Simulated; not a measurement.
# SiGe4, PBE0: a self-consistent calculation at fixed positions

Program: an electronic-structure code (development build), plane waves with its own PAW datasets. The cell is a known structure type with other elements put in, at an estimated volume. It was generated, and needn't be a real material.

## Input

Lengths are in Å, energies in eV and positions fractional. Keys for the starting density, mixing and convergence are left out.

```yaml
crystal:
  lattice:
    - [-3.082204, 3.082204, 3.082204]
    - [3.082204, -3.082204, 3.082204]
    - [3.082204, 3.082204, -3.082204]
  atoms:
    - { symbol: Si, position: [0.0, 0.0, 0.0] }
    - { symbol: Ge, position: [0.344, 0.344, 0.344] }
    - { symbol: Ge, position: [0.656, 0.0, 0.0] }
    - { symbol: Ge, position: [0.0, 0.0, 0.656] }
    - { symbol: Ge, position: [0.0, 0.656, 0.0] }
kpoints:
  mp_grid: { grid: [3, 3, 3], shift: [0, 0, 0] }
magnetization:
  spin_polarized: false
scf:
  occupations: { method: fermi_dirac, width: 0.0965 }
hamiltonian:
  pseudopotentials: { kind: paw }
  xc: pbe0
basis:
  ecutwfc: 420
```

## Result

The hybrid ran on the mesh above. Its free energy and density were then corrected to a 4×4×4 mesh, by adding the change that a PBE run showed between the two meshes.

- Free energy: -17803.8708 eV per cell, -3560.7742 eV per atom (its zero depends on the PAW datasets)
- Valence electrons: 60
- k-points at the start of the run: 4
- Spin: not polarised

Electrons near each atom are the smooth valence density's integral over a sphere (radii in Å: Si 1.40, Ge 1.40). The spheres may overlap, only waves up to 11 Å⁻¹ are summed, and the values aren't ionic charges.

| Atom | Electrons |
|---|---|
| Si 1 | 6.75 |
| Ge 2 | 13.12 |
| Ge 3 | 13.12 |
| Ge 4 | 13.12 |
| Ge 5 | 13.12 |

Long-wave Fourier components of the smooth valence density, as its integral over the cell times exp(-iG·r), in electrons:

| h k l | d, Å | Re | Im |
|---|---|---|---|
| 0 0 1 | 4.359 | 12.5 | 0.00 |
| 0 1 0 | 4.359 | 12.5 | 0.00 |
| 0 1 -1 | 4.359 | 12.5 | 0.00 |
| 1 0 0 | 4.359 | 12.5 | 0.00 |
| 1 0 -1 | 4.359 | 12.5 | 0.00 |
| 1 -1 0 | 4.359 | 12.5 | 0.00 |
| 1 1 -1 | 3.082 | -20.4 | 0.00 |
| 1 -1 1 | 3.082 | -20.4 | 0.00 |
| 1 -1 -1 | 3.082 | -20.4 | 0.00 |
| 0 1 1 | 2.517 | -3.57 | 22.3 |
| 0 1 -2 | 2.517 | -3.57 | 22.3 |
| 0 2 -1 | 2.517 | -3.57 | -22.3 |
| 1 0 1 | 2.517 | -3.57 | 22.3 |
| 1 0 -2 | 2.517 | -3.57 | 22.3 |

This state isn't known to be the ground state.
